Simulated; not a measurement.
# S4GeHgCu2, r2SCAN: a self-consistent calculation at fixed positions

Program: an electronic-structure code (development build), plane waves with its own PAW datasets. The cell is strained, with displaced atoms. It was generated, and needn't be a real material.

## Input

Lengths are in Å, energies in eV and positions fractional. Keys for the starting density, mixing and convergence are left out.

```yaml
crystal:
  lattice:
    - [-0.025901, 5.665317, -0.025634]
    - [5.682517, -0.025901, 0.020782]
    - [2.808345, 2.844332, -5.412088]
  atoms:
    - { symbol: S, position: [0.433113, 0.428885, 0.712944] }
    - { symbol: S, position: [0.623653, 0.128984, 0.276871] }
    - { symbol: S, position: [0.833948, 0.857554, 0.72064] }
    - { symbol: S, position: [0.187516, 0.576334, 0.247298] }
    - { symbol: Ge, position: [0.529207, 0.482247, 0.972787] }
    - { symbol: Hg, position: [0.060062, 0.023498, 0.973959] }
    - { symbol: Cu, position: [0.748824, 0.292948, 0.506057] }
    - { symbol: Cu, position: [0.221629, 0.777907, 0.482766] }
kpoints:
  mp_grid: { grid: [4, 4, 4], shift: [0.5, 0.5, 0.5] }
magnetization:
  spin_polarized: true
scf:
  occupations: { method: fermi_dirac }
hamiltonian:
  pseudopotentials: { kind: paw }
  xc: r2scan
basis:
  ecutwfc: 500
```

## Result

- Free energy: -35018.4723 eV per cell, -4377.3090 eV per atom (its zero depends on the PAW datasets)
- Energy extrapolated to zero smearing: -35018.4702 eV per cell
- Valence electrons: 96
- k-points at the start of the run: 32
- Spin: collinear, with every site's spin moment under 0.01 μB

Electrons near each atom are the smooth valence density's integral over a sphere (radii in Å: S 1.32, Ge 1.40, Hg 1.40, Cu 1.40). The spheres may overlap, only waves up to 11 Å⁻¹ are summed, and the values aren't ionic charges.

| Atom | Electrons |
|---|---|
| S 1 | 5.55 |
| S 2 | 5.25 |
| S 3 | 5.40 |
| S 4 | 5.35 |
| Ge 5 | 13.21 |
| Hg 6 | 18.47 |
| Cu 7 | 18.66 |
| Cu 8 | 18.45 |

Long-wave Fourier components of the smooth valence density, as the integral over the cell of the density times exp(-iG·r), in electrons:

| h k l | d, Å | Re | Im |
|---|---|---|---|
| 0 0 1 | 5.409 | -8.46 | 3.42 |
| 0 1 0 | 5.046 | 0.99 | -2.96 |
| 1 0 1 | 5.037 | -2.94 | -5.24 |
| 0 1 1 | 5.016 | 6.39 | -3.61 |
| 1 0 0 | 5.000 | 3.40 | -2.61 |
| 1 -1 0 | 4.030 | -4.78 | -13.9 |
| 1 1 1 | 3.994 | -5.70 | -2.49 |
| 1 -1 1 | 3.250 | 52.0 | 19.2 |
| 1 1 2 | 3.215 | 51.3 | -12.3 |
| 1 -1 -1 | 3.214 | 47.6 | -11.9 |
| 1 1 0 | 3.211 | 51.8 | -0.42 |
| 0 1 -1 | 3.055 | 3.26 | -2.77 |
| 1 0 2 | 3.055 | 11.3 | -1.63 |
| 0 1 2 | 3.035 | 0.37 | -0.26 |

This state isn't known to be the ground state.
